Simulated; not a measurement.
# NS2Cl6Sb, a composed functional: a self-consistent calculation at fixed positions

Program: an electronic-structure code (development build), plane waves with its own PAW datasets. The cell is strained, with displaced atoms. It was generated, and needn't be a real material.

## Input

Lengths are in Å, energies in eV and positions fractional. Keys for the starting density, mixing and convergence are left out.

```yaml
crystal:
  lattice:
    - [0.152233, -0.006151, 6.985682]
    - [4.849839, -3.996936, 3.596425]
    - [4.66662, 3.960811, -3.396196]
  atoms:
    - { symbol: "N", position: [0.995056, 0.499977, 0.496552] }
    - { symbol: S, position: [0.183949, 0.316121, 0.680722] }
    - { symbol: S, position: [0.816773, 0.681821, 0.316927] }
    - { symbol: Cl, position: [0.298868, 0.701646, 0.296878] }
    - { symbol: Cl, position: [0.711412, 0.289608, 0.707484] }
    - { symbol: Sb, position: [0.002233, 0.997492, 0.005445] }
    - { symbol: Cl, position: [0.236973, 0.179446, 0.176663] }
    - { symbol: Cl, position: [0.238112, 0.825251, 0.824997] }
    - { symbol: Cl, position: [0.761609, 0.174443, 0.175847] }
    - { symbol: Cl, position: [0.759931, 0.823372, 0.819345] }
kpoints:
  mp_grid: { grid: [4, 3, 3], shift: [0.0, 0.0, 0.0] }
magnetization:
  spin_polarized: false
scf:
  occupations: { method: tetrahedron }
  lower_state_search: "off"
hamiltonian:
  pseudopotentials: { kind: paw }
  xc: { exchange: r2scan, correlation: pbesol }
basis:
  ecutwfc: 500
```

## Result

- Free energy: -15234.9987 eV per cell, -1523.4999 eV per atom (its zero depends on the PAW datasets)
- Valence electrons: 74
- k-points at the start of the run: 19
- Spin: not polarised

Electrons near each atom are the smooth valence density's integral over a sphere (radii in Å: N 1.02, S 1.32, Cl 1.28, Sb 1.40). The spheres may overlap, only waves up to 11 Å⁻¹ are summed, and the values aren't ionic charges.

| Atom | Electrons |
|---|---|
| N 1 | 5.59 |
| S 2 | 5.96 |
| S 3 | 6.05 |
| Cl 4 | 6.27 |
| Cl 5 | 6.27 |
| Sb 6 | 13.26 |
| Cl 7 | 6.24 |
| Cl 8 | 6.28 |
| Cl 9 | 6.29 |
| Cl 10 | 6.24 |

Long-wave Fourier components of the smooth valence density, as its integral over the cell times exp(-iG·r), in electrons:

| h k l | d, Å | Re | Im |
|---|---|---|---|
| 0 1 0 | 6.123 | 11.7 | 0.03 |
| 0 0 1 | 6.077 | 11.4 | -0.42 |
| 1 1 0 | 5.746 | 11.1 | -0.21 |
| 1 0 -1 | 5.516 | 11.2 | 0.01 |
| 1 1 -1 | 5.250 | 18.4 | 0.40 |
| 1 0 0 | 5.242 | 18.4 | 0.05 |
| 0 1 1 | 4.755 | 21.4 | 0.14 |
| 0 1 -1 | 3.976 | 20.3 | -0.03 |
| 1 2 0 | 3.591 | 13.2 | 0.34 |
| 1 1 1 | 3.570 | 13.1 | -0.15 |
| 2 1 -1 | 3.490 | 10.9 | 0.11 |
| 1 -1 -1 | 3.475 | 12.5 | 0.16 |
| 1 0 -2 | 3.461 | 12.4 | 0.30 |
| 1 2 -1 | 3.278 | 3.02 | 0.39 |

This state isn't known to be the ground state.
